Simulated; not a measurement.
# SbKBr6, r2SCAN with spin-orbit coupling: a self-consistent calculation at fixed positions

Program: an electronic-structure code (development build), plane waves with its own PAW datasets. The cell is a known structure type with other elements put in, at an estimated volume. It was generated, and needn't be a real material.

## Input

Lengths are in Å, energies in eV and positions fractional. Keys for the starting density, mixing and convergence are left out.

```yaml
crystal:
  lattice:
    - [0.0, 5.30459, 5.30459]
    - [5.30459, 0.0, 5.30459]
    - [5.30459, 5.30459, 0.0]
  atoms:
    - { symbol: Sb, position: [0.0, 0.0, 0.0] }
    - { symbol: K, position: [0.5, 0.5, 0.5] }
    - { symbol: Br, position: [0.774, 0.226, 0.226] }
    - { symbol: Br, position: [0.226, 0.774, 0.226] }
    - { symbol: Br, position: [0.226, 0.774, 0.774] }
    - { symbol: Br, position: [0.774, 0.226, 0.774] }
    - { symbol: Br, position: [0.226, 0.226, 0.774] }
    - { symbol: Br, position: [0.774, 0.774, 0.226] }
kpoints:
  mp_grid: { grid: [3, 3, 3], shift: [0.0, 0.0, 0.0] }
magnetization:
  noncollinear: true
  spin_orbit: true
scf:
  occupations: { method: fermi_dirac }
hamiltonian:
  pseudopotentials: { kind: paw_fr }
  xc: r2scan
basis:
  ecutwfc: 500
```

## Result

- Free energy: -24771.1618 eV per cell, -3096.3952 eV per atom (its zero depends on the PAW datasets)
- Energy extrapolated to zero smearing: -24771.1617 eV per cell
- Valence electrons: 66
- k-points at the start of the run: 4
- Spin: spinor wavefunctions, with every site's spin moment under 0.01 μB

Electrons near each atom are the smooth valence density's integral over a sphere (radii in Å: Sb 1.40, K 1.40, Br 1.40). The spheres may overlap, only waves up to 11 Å⁻¹ are summed, and the values aren't ionic charges.

| Atom | Electrons |
|---|---|
| Sb 1 | 13.54 |
| K 2 | 7.93 |
| Br 3 | 6.24 |
| Br 4 | 6.24 |
| Br 5 | 6.24 |
| Br 6 | 6.24 |
| Br 7 | 6.24 |
| Br 8 | 6.24 |

Long-wave Fourier components of the smooth valence density, as its integral over the cell times exp(-iG·r), in electrons:

| h k l | d, Å | Re | Im |
|---|---|---|---|
| 0 0 1 | 6.125 | 10.3 | 0.00 |
| 0 1 0 | 6.125 | 10.3 | 0.00 |
| 1 0 0 | 6.125 | 10.3 | 0.00 |
| 1 1 1 | 6.125 | 10.3 | 0.00 |
| 0 1 1 | 5.305 | 29.9 | 0.00 |
| 1 0 1 | 5.305 | 29.9 | 0.00 |
| 1 1 0 | 5.305 | 29.9 | 0.00 |
| 0 1 -1 | 3.751 | 8.75 | 0.00 |
| 1 0 -1 | 3.751 | 8.75 | 0.00 |
| 1 1 2 | 3.751 | 8.75 | 0.00 |
| 1 2 1 | 3.751 | 8.75 | 0.00 |
| 1 -1 0 | 3.751 | 8.75 | 0.00 |
| 2 1 1 | 3.751 | 8.75 | 0.00 |
| 0 1 2 | 3.199 | 2.93 | 0.00 |

This state isn't known to be the ground state.
